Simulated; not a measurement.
# Pt6Ag2Cl2Bi4, r2SCAN: a self-consistent calculation at fixed positions

Program: an electronic-structure code (development build), plane waves with its own PAW datasets. The cell is a known structure type with other elements put in, then strained and with its atoms displaced. It was generated, and needn't be a real material.

## Input

Lengths are in Å, energies in eV and positions fractional. Keys for the starting density, mixing and convergence are left out.

```yaml
crystal:
  lattice:
    - [7.565754, -0.025763, 0.033913]
    - [-0.013268, 3.950623, -0.004592]
    - [-2.359724, -0.003916, 10.271682]
  atoms:
    - { symbol: Pt, position: [0.035326, 0.271739, 0.158702] }
    - { symbol: Pt, position: [0.955537, 0.741441, 0.850586] }
    - { symbol: Ag, position: [0.064965, 0.245856, 0.397749] }
    - { symbol: Ag, position: [0.943385, 0.754901, 0.594335] }
    - { symbol: Pt, position: [0.686683, 0.244819, 0.580072] }
    - { symbol: Pt, position: [0.310533, 0.747269, 0.413636] }
    - { symbol: Pt, position: [0.205911, 0.247699, 0.667075] }
    - { symbol: Pt, position: [0.798023, 0.748257, 0.332313] }
    - { symbol: Cl, position: [0.599294, 0.254065, 0.893709] }
    - { symbol: Cl, position: [0.399227, 0.747738, 0.096541] }
    - { symbol: Bi, position: [0.540238, 0.246569, 0.349197] }
    - { symbol: Bi, position: [0.465593, 0.743201, 0.649651] }
    - { symbol: Bi, position: [0.183737, 0.235409, 0.930231] }
    - { symbol: Bi, position: [0.812773, 0.724507, 0.074668] }
kpoints:
  mp_grid: { grid: [3, 5, 2], shift: [0.0, 0.0, 0.5] }
magnetization:
  spin_polarized: false
scf:
  occupations: { method: fermi_dirac }
  lower_state_search: "off"
hamiltonian:
  pseudopotentials: { kind: paw }
  xc: r2scan
basis:
  ecutwfc: 500
```

## Result

- Free energy: -142239.2879 eV per cell, -10159.9491 eV per atom (its zero depends on the PAW datasets)
- Energy extrapolated to zero smearing: -142239.2149 eV per cell
- Valence electrons: 220
- k-points at the start of the run: 15
- Spin: not polarised

Electrons near each atom are the smooth valence density's integral over a sphere (radii in Å: Pt 1.40, Ag 1.40, Cl 1.28, Bi 1.40). The spheres may overlap, only waves up to 11 Å⁻¹ are summed, and the values aren't ionic charges.

| Atom | Electrons |
|---|---|
| Pt 1 | 17.11 |
| Pt 2 | 17.03 |
| Ag 3 | 18.23 |
| Ag 4 | 18.14 |
| Pt 5 | 17.10 |
| Pt 6 | 17.07 |
| Pt 7 | 16.94 |
| Pt 8 | 16.97 |
| Cl 9 | 6.20 |
| Cl 10 | 6.21 |
| Bi 11 | 12.97 |
| Bi 12 | 12.92 |
| Bi 13 | 12.83 |
| Bi 14 | 12.89 |

Long-wave Fourier components of the smooth valence density, as its integral over the cell times exp(-iG·r), in electrons:

| h k l | d, Å | Re | Im |
|---|---|---|---|
| 0 0 1 | 10.282 | -37.7 | -2.05 |
| 1 0 0 | 7.381 | 36.1 | 0.36 |
| 1 0 -1 | 6.738 | 4.55 | 2.38 |
| 1 0 1 | 5.455 | 20.3 | -1.03 |
| 0 0 2 | 5.141 | 10.2 | 1.41 |
| 1 0 -2 | 4.734 | -9.33 | -0.54 |
| 0 1 0 | 3.950 | -2.52 | 0.04 |
| 1 0 2 | 3.842 | 7.69 | 1.00 |
| 2 0 -1 | 3.745 | -1.01 | 1.94 |
| 2 0 0 | 3.691 | 10.2 | -0.46 |
| 0 1 -1 | 3.691 | 1.57 | -1.59 |
| 0 1 1 | 3.685 | -7.17 | 2.55 |
| 1 -1 0 | 3.493 | 23.0 | -1.92 |
| 1 1 0 | 3.473 | -26.0 | -1.06 |

This state isn't known to be the ground state.
